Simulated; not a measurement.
# AuOK3, PBE: a self-consistent calculation at fixed positions

Program: an electronic-structure code (development build), plane waves with its own PAW datasets. The cell is disordered. It was generated, and needn't be a real material.

## Input

Lengths are in Å, energies in eV and positions fractional. Keys for the starting density, mixing and convergence are left out.

```yaml
crystal:
  lattice:
    - [5.726906, 1.374472, 0.612181]
    - [0.952401, 5.69459, 0.25717]
    - [1.453189, 0.254351, 5.276304]
  atoms:
    - { symbol: Au, position: [0.583136, 0.035871, 0.711998] }
    - { symbol: O, position: [0.901557, 0.098121, 0.824817] }
    - { symbol: K, position: [0.205099, 0.610336, 0.896558] }
    - { symbol: K, position: [0.262224, 0.074341, 0.331225] }
    - { symbol: K, position: [0.658191, 0.42771, 0.242175] }
kpoints:
  mp_grid: { grid: [4, 4, 4], shift: [0.0, 0.5, 0.5] }
magnetization:
  spin_polarized: false
scf:
  occupations: { method: fermi_dirac }
  lower_state_search: "off"
hamiltonian:
  pseudopotentials: { kind: paw }
  xc: pbe
basis:
  ecutwfc: 420
```

## Result

- Free energy: -18328.9154 eV per cell, -3665.7831 eV per atom (its zero depends on the PAW datasets)
- Energy extrapolated to zero smearing: -18328.8823 eV per cell
- Valence electrons: 52
- k-points at the start of the run: 32
- Spin: not polarised

Electrons near each atom are the smooth valence density's integral over a sphere (radii in Å: Au 1.40, O 0.95, K 1.40). The spheres may overlap, only waves up to 11 Å⁻¹ are summed, and the values aren't ionic charges.

| Atom | Electrons |
|---|---|
| Au 1 | 17.74 |
| O 2 | 5.41 |
| K 3 | 7.84 |
| K 4 | 7.86 |
| K 5 | 7.84 |

Long-wave Fourier components of the smooth valence density, as the integral over the cell of the density times exp(-iG·r), in electrons:

| h k l | d, Å | Re | Im |
|---|---|---|---|
| 0 1 0 | 5.315 | 15.3 | -8.81 |
| 1 0 0 | 5.110 | -11.7 | 3.47 |
| 0 0 1 | 5.096 | 1.24 | 12.0 |
| 1 1 0 | 4.652 | -0.91 | 7.37 |
| 1 0 1 | 4.460 | 0.29 | -5.60 |
| 1 1 1 | 4.110 | -12.0 | -1.95 |
| 0 1 -1 | 3.704 | -6.20 | -11.1 |
| 0 1 1 | 3.653 | -9.20 | 18.0 |
| 1 -1 0 | 3.144 | -11.8 | 0.67 |
| 1 0 -1 | 3.111 | 10.7 | 1.28 |
| 1 1 -1 | 3.012 | 24.1 | 9.04 |
| 1 -1 1 | 2.986 | -18.6 | -8.95 |
| 2 1 1 | 2.886 | 22.5 | 15.2 |
| 1 2 0 | 2.829 | -15.9 | 2.37 |

This state isn't known to be the ground state.
